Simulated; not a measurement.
# TeIn2Na2O5, PBE: a self-consistent calculation at fixed positions

Program: an electronic-structure code (development build), plane waves with its own PAW datasets. The cell is a crystal's, with a point defect. It was generated, and needn't be a real material.

## Input

Lengths are in Å, energies in eV and positions fractional. Keys for the starting density, mixing and convergence are left out.

```yaml
crystal:
  lattice:
    - [3.008972, 4.406132, -0.029656]
    - [3.126134, -4.483194, 0.077154]
    - [2.525134, 0.034638, -5.469999]
  atoms:
    - { symbol: Te, position: [0.014512, 0.035493, 0.980829] }
    - { symbol: In, position: [0.651489, 0.331132, 0.996712] }
    - { symbol: In, position: [0.328339, 0.654332, 0.01084] }
    - { symbol: Na, position: [0.179208, 0.789622, 0.475872] }
    - { symbol: Na, position: [0.833077, 0.192608, 0.522596] }
    - { symbol: O, position: [0.40491, 0.066293, 0.773629] }
    - { symbol: O, position: [0.626532, 0.951535, 0.202859] }
    - { symbol: O, position: [0.035678, 0.365374, 0.781654] }
    - { symbol: O, position: [0.729873, 0.751053, 0.838949] }
    - { symbol: O, position: [0.271571, 0.259984, 0.134737] }
kpoints:
  mp_grid: { grid: [4, 4, 4], shift: [0.5, 0.5, 0.0] }
magnetization:
  spin_polarized: false
scf:
  occupations: { method: fermi_dirac }
  lower_state_search: "off"
hamiltonian:
  pseudopotentials: { kind: paw }
  xc: pbe
basis:
  ecutwfc: 420
```

## Result

- Free energy: -23981.2357 eV per cell, -2398.1236 eV per atom (its zero depends on the PAW datasets)
- Energy extrapolated to zero smearing: -23981.2297 eV per cell
- Valence electrons: 90
- k-points at the start of the run: 32
- Spin: not polarised

Electrons near each atom are the smooth valence density's integral over a sphere (radii in Å: Te 1.40, In 1.40, Na 1.40, O 0.95). The spheres may overlap, only waves up to 11 Å⁻¹ are summed, and the values aren't ionic charges.

| Atom | Electrons |
|---|---|
| Te 1 | 14.69 |
| In 2 | 12.13 |
| In 3 | 11.93 |
| Na 4 | 8.36 |
| Na 5 | 8.46 |
| O 6 | 5.69 |
| O 7 | 5.73 |
| O 8 | 5.81 |
| O 9 | 5.75 |
| O 10 | 5.90 |

Long-wave Fourier components of the smooth valence density, as its integral over the cell times exp(-iG·r), in electrons:

| h k l | d, Å | Re | Im |
|---|---|---|---|
| 0 0 1 | 5.488 | 28.7 | 7.03 |
| 0 1 0 | 4.803 | 12.3 | -7.39 |
| 1 0 0 | 4.661 | 4.45 | -2.46 |
| 0 1 1 | 4.444 | 0.45 | -5.83 |
| 1 -1 0 | 4.443 | -4.87 | 7.57 |
| 1 0 1 | 4.412 | -10.0 | 3.98 |
| 1 -1 1 | 3.494 | 19.1 | 1.21 |
| 1 -1 -1 | 3.413 | 14.2 | 2.25 |
| 0 1 -1 | 3.124 | -3.85 | -2.40 |
| 1 0 -1 | 3.055 | -3.14 | -6.15 |
| 1 1 1 | 3.050 | 10.4 | -5.09 |
| 1 0 2 | 2.850 | 6.14 | 2.44 |
| 0 1 2 | 2.836 | -7.73 | 0.46 |
| 1 1 0 | 2.794 | 14.8 | -1.62 |

This state isn't known to be the ground state.
